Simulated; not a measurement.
# Li2GeTeO6, HSE06: a self-consistent calculation at fixed positions

Program: an electronic-structure code (development build), plane waves with its own PAW datasets. The cell matches entry 7710433 of the Crystallography Open Database, at 1.037 times its volume per atom.

## Input

Lengths are in Å, energies in eV and positions fractional. Keys for the starting density, mixing and convergence are left out.

```yaml
crystal:
  lattice:
    - [2.528612, 4.379682, 0.0]
    - [-2.528612, 4.379682, 0.0]
    - [0.0, -2.919788, 4.836887]
  atoms:
    - { symbol: Li, position: [0.30167, 0.30167, 0.90501] }
    - { symbol: Li, position: [0.03233, 0.03233, 0.09699] }
    - { symbol: Ge, position: [0.50701, 0.50701, 0.52103] }
    - { symbol: Te, position: [0.82695, 0.82695, 0.48085] }
    - { symbol: O, position: [0.873, 0.617, 0.725] }
    - { symbol: O, position: [0.235, 0.873, 0.725] }
    - { symbol: O, position: [0.617, 0.235, 0.725] }
    - { symbol: O, position: [0.103, 0.455, 0.275] }
    - { symbol: O, position: [0.717, 0.103, 0.275] }
    - { symbol: O, position: [0.455, 0.717, 0.275] }
kpoints:
  mp_grid: { grid: [3, 3, 2], shift: [0, 0, 0] }
magnetization:
  spin_polarized: false
scf:
  occupations: { method: fermi_dirac }
hamiltonian:
  pseudopotentials: { kind: paw }
  xc: hse06
basis:
  ecutwfc: 420
```

## Result

The hybrid ran on the mesh above. Its free energy and density were then corrected to a 4×4×4 mesh, by adding the change that a PBE run showed between the two meshes.

- Free energy: -15093.8437 eV per cell, -1509.3844 eV per atom (its zero depends on the PAW datasets)
- Valence electrons: 72
- k-points at the start of the run: 10
- Spin: not polarised

Electrons near each atom are the smooth valence density's integral over a sphere (radii in Å: Li 1.40, Ge 1.40, Te 1.40, O 0.95). The spheres may overlap, only waves up to 11 Å⁻¹ are summed, and the values aren't ionic charges.

| Atom | Electrons |
|---|---|
| Li 1 | 2.94 |
| Li 2 | 3.01 |
| Ge 3 | 14.18 |
| Te 4 | 15.20 |
| O 5 | 5.79 |
| O 6 | 5.79 |
| O 7 | 5.79 |
| O 8 | 5.79 |
| O 9 | 5.79 |
| O 10 | 5.79 |

Long-wave Fourier components of the smooth valence density, as its integral over the cell times exp(-iG·r), in electrons:

| h k l | d, Å | Re | Im |
|---|---|---|---|
| 0 0 1 | 4.837 | -24.9 | 0.05 |
| 1 1 -1 | 4.193 | -5.89 | -10.6 |
| 0 1 0 | 4.193 | -5.89 | 10.6 |
| 1 0 0 | 4.193 | -5.89 | 10.6 |
| 0 1 -1 | 3.749 | 6.36 | -10.7 |
| 1 0 -1 | 3.749 | 6.36 | -10.7 |
| 1 1 0 | 3.749 | 6.36 | 10.7 |
| 0 1 1 | 2.794 | 6.59 | -11.2 |
| 1 0 1 | 2.794 | 6.59 | -11.2 |
| 1 1 -2 | 2.794 | 6.58 | 11.2 |
| 1 -1 0 | 2.529 | 8.45 | 0.09 |
| 1 2 -1 | 2.529 | 8.45 | 0.09 |
| 2 1 -1 | 2.529 | 8.45 | -0.09 |
| 0 1 -2 | 2.419 | -3.22 | 3.89 |

This state isn't known to be the ground state.
